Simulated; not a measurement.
# F6Cs2Mn, revPBE +U: a self-consistent calculation at fixed positions

Program: an electronic-structure code (development build), plane waves with its own PAW datasets. The cell is a known structure type with other elements put in, then strained and with its atoms displaced. It was generated, and needn't be a real material.

## Input

Lengths are in Å, energies in eV and positions fractional. Keys for the starting density, mixing and convergence are left out.

```yaml
crystal:
  lattice:
    - [-3.065759, 3.004787, 4.54839]
    - [2.946668, -2.988372, 4.452507]
    - [3.299813, 3.222425, -4.536775]
  atoms:
    - { symbol: F, position: [0.201616, 0.205298, 0.004358] }
    - { symbol: F, position: [0.803274, 0.794781, 0.001525] }
    - { symbol: F, position: [0.19632, 0.191614, 0.386946] }
    - { symbol: F, position: [0.191103, 0.807192, 0.999566] }
    - { symbol: F, position: [0.814848, 0.802688, 0.613989] }
    - { symbol: F, position: [0.799494, 0.197876, 0.996916] }
    - { symbol: Cs, position: [0.749143, 0.249045, 0.498721] }
    - { symbol: Cs, position: [0.250173, 0.752755, 0.503798] }
    - { symbol: Mn, position: [0.009306, 0.004702, 0.002748] }
kpoints:
  mp_grid: { grid: [4, 4, 4], shift: [0.5, 0.0, 0.5] }
magnetization:
  spin_polarized: true
scf:
  occupations: { method: fermi_dirac }
hamiltonian:
  pseudopotentials: { kind: paw }
  xc: revpbe
  hubbard:
    projectors: all-electron-ortho-atomic
    sites: [{ species: Mn, l: d, u_eff: 5.54 }]
    double_counting: amf
basis:
  ecutwfc: 420
```

## Result

- Free energy: -20125.2719 eV per cell, -2236.1413 eV per atom (its zero depends on the PAW datasets)
- Energy extrapolated to zero smearing: -20125.2719 eV per cell
- Valence electrons: 75
- k-points at the start of the run: 32
- Spin: collinear
- Total spin moment of the cell: about 1.0 μB

Electrons near each atom are the smooth valence density's integral over a sphere (radii in Å: F 0.96, Cs 1.40, Mn 1.40). The spheres may overlap, only waves up to 11 Å⁻¹ are summed, and the values aren't ionic charges. The spin moments are the program's own, from other spheres that don't overlap.

| Atom | Electrons | Spin moment, μB |
|---|---|---|
| F 1 | 6.76 | 0.01 |
| F 2 | 6.73 | 0.01 |
| F 3 | 6.77 | 0.01 |
| F 4 | 6.87 | 0.10 |
| F 5 | 6.76 | 0.00 |
| F 6 | 6.79 | 0.08 |
| Cs 7 | 6.72 | 0.00 |
| Cs 8 | 6.72 | 0.00 |
| Mn 9 | 17.98 | 0.62 |

Eigenvalues of the Hubbard occupation matrices (spin up; spin down):

- Mn 9 3d: 0.14 0.33 0.34 0.99 0.99; 0.18 0.18 0.34 0.38 0.99

Long-wave Fourier components of the smooth valence density, as its integral over the cell times exp(-iG·r), in electrons:

| h k l | d, Å | Re | Im |
|---|---|---|---|
| 1 0 -1 | 5.189 | 25.5 | -0.50 |
| 1 0 0 | 5.126 | 25.7 | -0.76 |
| 0 1 -1 | 5.101 | 25.3 | -0.12 |
| 0 1 0 | 5.060 | 25.1 | -0.36 |
| 0 0 1 | 4.575 | 17.3 | -0.19 |
| 1 1 -1 | 4.499 | 16.4 | -1.08 |
| 1 -1 0 | 4.244 | 17.2 | -1.71 |
| 1 1 -2 | 3.234 | 10.8 | -0.67 |
| 1 1 0 | 3.183 | 10.5 | -0.49 |
| 2 0 -1 | 3.122 | 10.4 | -2.00 |
| 1 -1 -1 | 3.116 | 10.7 | 0.16 |
| 1 -1 1 | 3.107 | 10.9 | -0.88 |
| 0 2 -1 | 3.054 | 9.53 | 0.18 |
| 1 0 -2 | 2.755 | 7.70 | 0.16 |

This state isn't known to be the ground state.
